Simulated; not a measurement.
# Na2Ta2Ge2O10, a composed functional: a self-consistent calculation at fixed positions

Program: an electronic-structure code (development build), plane waves with its own PAW datasets. The cell is a known structure type with other elements put in, at an estimated volume, with no exact symmetry. It was generated, and needn't be a real material.

## Input

Lengths are in Å, energies in eV and positions fractional. Keys for the starting density, mixing and convergence are left out.

```yaml
crystal:
  lattice:
    - [3.53149162, 4.7260636, -0.00534126]
    - [3.5577579, -4.74621703, 0.08605028]
    - [3.14608126, 0.05969174, -6.97677682]
  atoms:
    - { symbol: Na, position: [0.316134, 0.665355, 0.251352] }
    - { symbol: Na, position: [0.678223, 0.32652, 0.74562] }
    - { symbol: Ta, position: [0.995359, 0.006128, 0.004767] }
    - { symbol: Ta, position: [0.014996, 0.996298, 0.500587] }
    - { symbol: Ge, position: [0.318855, 0.679982, 0.749809] }
    - { symbol: Ge, position: [0.685839, 0.327795, 0.240775] }
    - { symbol: O, position: [0.065627, 0.93574, 0.243772] }
    - { symbol: O, position: [0.936435, 0.063984, 0.748607] }
    - { symbol: O, position: [0.638438, 0.762312, 0.589412] }
    - { symbol: O, position: [0.238424, 0.365459, 0.919687] }
    - { symbol: O, position: [0.369766, 0.253013, 0.409937] }
    - { symbol: O, position: [0.7534, 0.63499, 0.090756] }
    - { symbol: O, position: [0.299511, 0.888934, 0.894764] }
    - { symbol: O, position: [0.101349, 0.696211, 0.61875] }
    - { symbol: O, position: [0.693969, 0.113492, 0.11213] }
    - { symbol: O, position: [0.899226, 0.304281, 0.384883] }
kpoints:
  mp_grid: { grid: [4, 4, 3], shift: [0.0, 0.0, 0.5] }
magnetization:
  spin_polarized: false
scf:
  occupations: { method: fermi_dirac, width: 0.0146 }
  lower_state_search: "off"
hamiltonian:
  pseudopotentials: { kind: paw }
  xc: { exchange: rpbe, correlation: pbe }
total_charge: -2
basis:
  ecutwfc: 420
```

## Result

- Free energy: -37155.4502 eV per cell, -2322.2156 eV per atom (its zero depends on the PAW datasets)
- Energy extrapolated to zero smearing: -37155.4480 eV per cell
- Valence electrons: 134
- k-points at the start of the run: 26
- Spin: not polarised

Electrons near each atom are the smooth valence density's integral over a sphere (radii in Å: Na 1.40, Ta 1.40, Ge 1.40, O 0.95). The spheres may overlap, only waves up to 11 Å⁻¹ are summed, and the values aren't ionic charges.

| Atom | Electrons |
|---|---|
| Na 1 | 8.23 |
| Na 2 | 8.21 |
| Ta 3 | 11.55 |
| Ta 4 | 11.51 |
| Ge 5 | 14.21 |
| Ge 6 | 14.38 |
| O 7 | 5.79 |
| O 8 | 5.77 |
| O 9 | 5.74 |
| O 10 | 5.73 |
| O 11 | 5.75 |
| O 12 | 5.76 |
| O 13 | 5.72 |
| O 14 | 5.75 |
| O 15 | 5.77 |
| O 16 | 5.69 |

Long-wave Fourier components of the smooth valence density, as its integral over the cell times exp(-iG·r), in electrons:

| h k l | d, Å | Re | Im |
|---|---|---|---|
| 0 0 1 | 7.011 | 1.13 | -0.69 |
| 0 1 0 | 5.389 | 9.67 | -0.13 |
| 1 0 0 | 5.324 | 12.3 | -0.56 |
| 1 0 1 | 5.169 | 12.6 | 0.64 |
| 0 1 1 | 5.147 | -13.6 | 0.06 |
| 1 -1 0 | 4.735 | -0.18 | -0.42 |
| 1 -1 1 | 3.960 | -13.3 | 0.13 |
| 1 -1 -1 | 3.889 | 11.9 | 1.41 |
| 0 1 -1 | 3.732 | 16.9 | -1.74 |
| 1 0 -1 | 3.681 | -15.9 | 0.97 |
| 1 1 1 | 3.537 | 0.66 | -0.25 |
| 1 0 2 | 3.529 | 37.8 | -1.21 |
| 0 0 2 | 3.506 | -17.4 | -2.84 |
| 0 1 2 | 3.497 | 37.0 | -1.09 |

This state isn't known to be the ground state.
